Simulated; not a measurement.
# Th6Ge4, PBE: a self-consistent calculation at fixed positions

Program: an electronic-structure code (development build), plane waves with its own PAW datasets. The cell matches entry 1539178 of the Crystallography Open Database, at 1.046 times its volume per atom.

## Input

Lengths are in Å, energies in eV and positions fractional. Keys for the starting density, mixing and convergence are left out.

```yaml
crystal:
  lattice:
    - [8.071121, 0.0, 0.0]
    - [0.0, 8.071121, 0.0]
    - [0.0, 0.0, 4.257362]
  atoms:
    - { symbol: Th, position: [0.0, 0.0, 0.0] }
    - { symbol: Th, position: [0.5, 0.5, 0.0] }
    - { symbol: Th, position: [0.18, 0.68, 0.5] }
    - { symbol: Th, position: [0.32, 0.18, 0.5] }
    - { symbol: Th, position: [0.82, 0.32, 0.5] }
    - { symbol: Th, position: [0.68, 0.82, 0.5] }
    - { symbol: Ge, position: [0.39, 0.89, 0.0] }
    - { symbol: Ge, position: [0.11, 0.39, 0.0] }
    - { symbol: Ge, position: [0.61, 0.11, 0.0] }
    - { symbol: Ge, position: [0.89, 0.61, 0.0] }
kpoints:
  mp_grid: { grid: [3, 3, 4], shift: [0.5, 0.5, 0.0] }
magnetization:
  spin_polarized: false
scf:
  occupations: { method: fermi_dirac }
  lower_state_search: "off"
hamiltonian:
  pseudopotentials: { kind: paw }
  xc: pbe
basis:
  ecutwfc: 420
```

## Result

- Free energy: -96588.6130 eV per cell, -9658.8613 eV per atom (its zero depends on the PAW datasets)
- Energy extrapolated to zero smearing: -96588.4421 eV per cell
- Valence electrons: 128
- k-points at the start of the run: 9
- Spin: not polarised

Electrons near each atom are the smooth valence density's integral over a sphere (radii in Å: Th 1.40, Ge 1.40). The spheres may overlap, only waves up to 11 Å⁻¹ are summed, and the values aren't ionic charges.

| Atom | Electrons |
|---|---|
| Th 1 | 8.56 |
| Th 2 | 8.56 |
| Th 3 | 8.52 |
| Th 4 | 8.52 |
| Th 5 | 8.52 |
| Th 6 | 8.52 |
| Ge 7 | 13.08 |
| Ge 8 | 13.08 |
| Ge 9 | 13.08 |
| Ge 10 | 13.08 |

Long-wave Fourier components of the smooth valence density, as its integral over the cell times exp(-iG·r), in electrons:

| h k l | d, Å | Re | Im |
|---|---|---|---|
| 1 1 0 | 5.707 | -18.7 | 0.00 |
| 1 -1 0 | 5.707 | -18.7 | 0.00 |
| 0 0 1 | 4.257 | 32.7 | 0.00 |
| 0 2 0 | 4.036 | 5.03 | 0.00 |
| 2 0 0 | 4.036 | 5.03 | 0.00 |
| 1 2 0 | 3.610 | 12.2 | 0.00 |
| 1 -2 0 | 3.610 | -12.2 | 0.00 |
| 2 1 0 | 3.610 | -12.2 | 0.00 |
| 2 -1 0 | 3.610 | 12.2 | 0.00 |
| 1 1 1 | 3.413 | -11.7 | 0.00 |
| 1 1 -1 | 3.413 | -11.7 | 0.00 |
| 1 -1 1 | 3.413 | -11.7 | 0.00 |
| 1 -1 -1 | 3.413 | -11.7 | 0.00 |
| 0 2 1 | 2.929 | 23.2 | 0.00 |

This state isn't known to be the ground state.
